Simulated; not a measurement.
# LuB2Ru3, PBE: a self-consistent calculation at fixed positions

Program: an electronic-structure code (development build), plane waves with its own PAW datasets. The cell is a known structure type with other elements put in, then strained and with its atoms displaced. It was generated, and needn't be a real material.

## Input

Lengths are in Å, energies in eV and positions fractional. Keys for the starting density, mixing and convergence are left out.

```yaml
crystal:
  lattice:
    - [5.362858, -0.039186, 0.03231]
    - [-2.715365, 4.487577, -0.007853]
    - [0.019774, 0.005867, 3.193544]
  atoms:
    - { symbol: Lu, position: [0.995352, 0.006283, 0.999996] }
    - { symbol: B, position: [0.341074, 0.676356, 0.00407] }
    - { symbol: B, position: [0.672118, 0.33481, 0.994091] }
    - { symbol: Ru, position: [0.505842, 0.999059, 0.493621] }
    - { symbol: Ru, position: [0.495929, 0.492469, 0.506015] }
    - { symbol: Ru, position: [0.003808, 0.501626, 0.502923] }
kpoints:
  mp_grid: { grid: [4, 4, 6], shift: [0.5, 0.0, 0.5] }
magnetization:
  spin_polarized: false
scf:
  occupations: { method: gaussian, width: 0.1132 }
  lower_state_search: "off"
hamiltonian:
  pseudopotentials: { kind: paw }
  xc: pbe
basis:
  ecutwfc: 420
```

## Result

- Free energy: -32682.5566 eV per cell, -5447.0928 eV per atom (its zero depends on the PAW datasets)
- Energy extrapolated to zero smearing: -32682.5391 eV per cell
- Valence electrons: 79
- k-points at the start of the run: 48
- Spin: not polarised

Electrons near each atom are the smooth valence density's integral over a sphere (radii in Å: Lu 1.40, B 1.15, Ru 1.40). The spheres may overlap, only waves up to 11 Å⁻¹ are summed, and the values aren't ionic charges.

| Atom | Electrons |
|---|---|
| Lu 1 | 22.97 |
| B 2 | 3.14 |
| B 3 | 3.13 |
| Ru 4 | 15.70 |
| Ru 5 | 15.56 |
| Ru 6 | 15.61 |

Long-wave Fourier components of the smooth valence density, as its integral over the cell times exp(-iG·r), in electrons:

| h k l | d, Å | Re | Im |
|---|---|---|---|
| 1 -1 0 | 4.628 | 5.84 | 1.90 |
| 1 0 0 | 4.568 | 5.92 | 0.54 |
| 0 1 0 | 4.468 | 6.04 | -1.14 |
| 0 0 1 | 3.193 | -9.73 | 0.19 |
| 2 -1 0 | 2.681 | 9.37 | 1.08 |
| 1 -1 1 | 2.639 | 23.2 | 1.30 |
| 1 0 1 | 2.633 | 23.1 | 0.79 |
| 1 -2 0 | 2.620 | 9.27 | 2.74 |
| 1 -1 -1 | 2.618 | 22.9 | 0.29 |
| 0 1 1 | 2.603 | 23.0 | -1.14 |
| 1 0 -1 | 2.602 | 22.9 | 0.44 |
| 0 1 -1 | 2.593 | 22.8 | 0.50 |
| 1 1 0 | 2.587 | 9.22 | 0.80 |
| 2 -2 0 | 2.314 | 34.9 | 0.84 |

This state isn't known to be the ground state.
